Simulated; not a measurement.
# C2Cs2PdSbSe4Na3, PBE: a self-consistent calculation at fixed positions

Program: an electronic-structure code (development build), plane waves with its own PAW datasets. The cell is a stack of two films. It was generated, and needn't be a real material.

## Input

Lengths are in Å, energies in eV and positions fractional. Keys for the starting density, mixing and convergence are left out.

```yaml
crystal:
  lattice:
    - [6.043807, -0.048846, -0.048144]
    - [-2.529192, 6.707755, -0.010313]
    - [-0.080231, -0.044999, 10.098159]
  atoms:
    - { symbol: C, position: [0.916269, 0.941681, 0.065398] }
    - { symbol: C, position: [0.002444, 0.090912, 0.147791] }
    - { symbol: Cs, position: [0.321264, 0.748322, 0.150694] }
    - { symbol: Cs, position: [0.600551, 0.300441, 0.062739] }
    - { symbol: Pd, position: [0.105771, 0.303579, 0.287893] }
    - { symbol: Sb, position: [0.637816, 0.98788, 0.840043] }
    - { symbol: Se, position: [0.322915, 0.677021, 0.510958] }
    - { symbol: Se, position: [0.259365, 0.995253, 0.838247] }
    - { symbol: Se, position: [0.838706, 0.169578, 0.646211] }
    - { symbol: Se, position: [0.638011, 0.608799, 0.838772] }
    - { symbol: Na, position: [0.88323, 0.73964, 0.569357] }
    - { symbol: Na, position: [0.386663, 0.246459, 0.572985] }
    - { symbol: Na, position: [0.138572, 0.491007, 0.837105] }
kpoints:
  mp_grid: { grid: [3, 3, 2], shift: [0.0, 0.5, 0.0] }
magnetization:
  spin_polarized: false
scf:
  occupations: { method: fermi_dirac }
  lower_state_search: "off"
hamiltonian:
  pseudopotentials: { kind: paw }
  xc: pbe
total_charge: 1
basis:
  ecutwfc: 420
```

## Result

- Free energy: -51640.9136 eV per cell, -3972.3780 eV per atom (its zero depends on the PAW datasets)
- Energy extrapolated to zero smearing: -51640.7466 eV per cell
- Valence electrons: 149
- k-points at the start of the run: 10
- Spin: not polarised

Electrons near each atom are the smooth valence density's integral over a sphere (radii in Å: C 1.06, Cs 1.40, Pd 1.40, Sb 1.40, Se 1.40, Na 1.40). The spheres may overlap, only waves up to 11 Å⁻¹ are summed, and the values aren't ionic charges.

| Atom | Electrons |
|---|---|
| C 1 | 3.94 |
| C 2 | 4.09 |
| Cs 3 | 6.68 |
| Cs 4 | 6.72 |
| Pd 5 | 17.12 |
| Sb 6 | 13.19 |
| Se 7 | 14.72 |
| Se 8 | 15.09 |
| Se 9 | 14.96 |
| Se 10 | 14.90 |
| Na 11 | 8.16 |
| Na 12 | 8.14 |
| Na 13 | 8.18 |

Long-wave Fourier components of the smooth valence density, as its integral over the cell times exp(-iG·r), in electrons:

| h k l | d, Å | Re | Im |
|---|---|---|---|
| 0 0 1 | 10.097 | 1.78 | 35.3 |
| 0 1 0 | 6.687 | 7.24 | -5.05 |
| 1 0 0 | 5.637 | -0.87 | -10.5 |
| 0 1 -1 | 5.599 | 22.7 | -11.8 |
| 0 1 1 | 5.552 | -1.12 | 15.0 |
| 1 -1 0 | 5.368 | -0.81 | 24.9 |
| 0 0 2 | 5.048 | -11.1 | 6.70 |
| 1 0 -1 | 4.960 | 10.6 | 26.1 |
| 1 0 1 | 4.885 | -28.2 | -7.92 |
| 1 -1 -1 | 4.759 | -7.73 | -8.19 |
| 1 -1 1 | 4.720 | 13.9 | -17.4 |
| 0 1 -2 | 4.047 | 5.29 | 23.9 |
| 0 1 2 | 4.011 | -16.4 | 14.4 |
| 1 0 -2 | 3.795 | -25.0 | 9.21 |

This state isn't known to be the ground state.
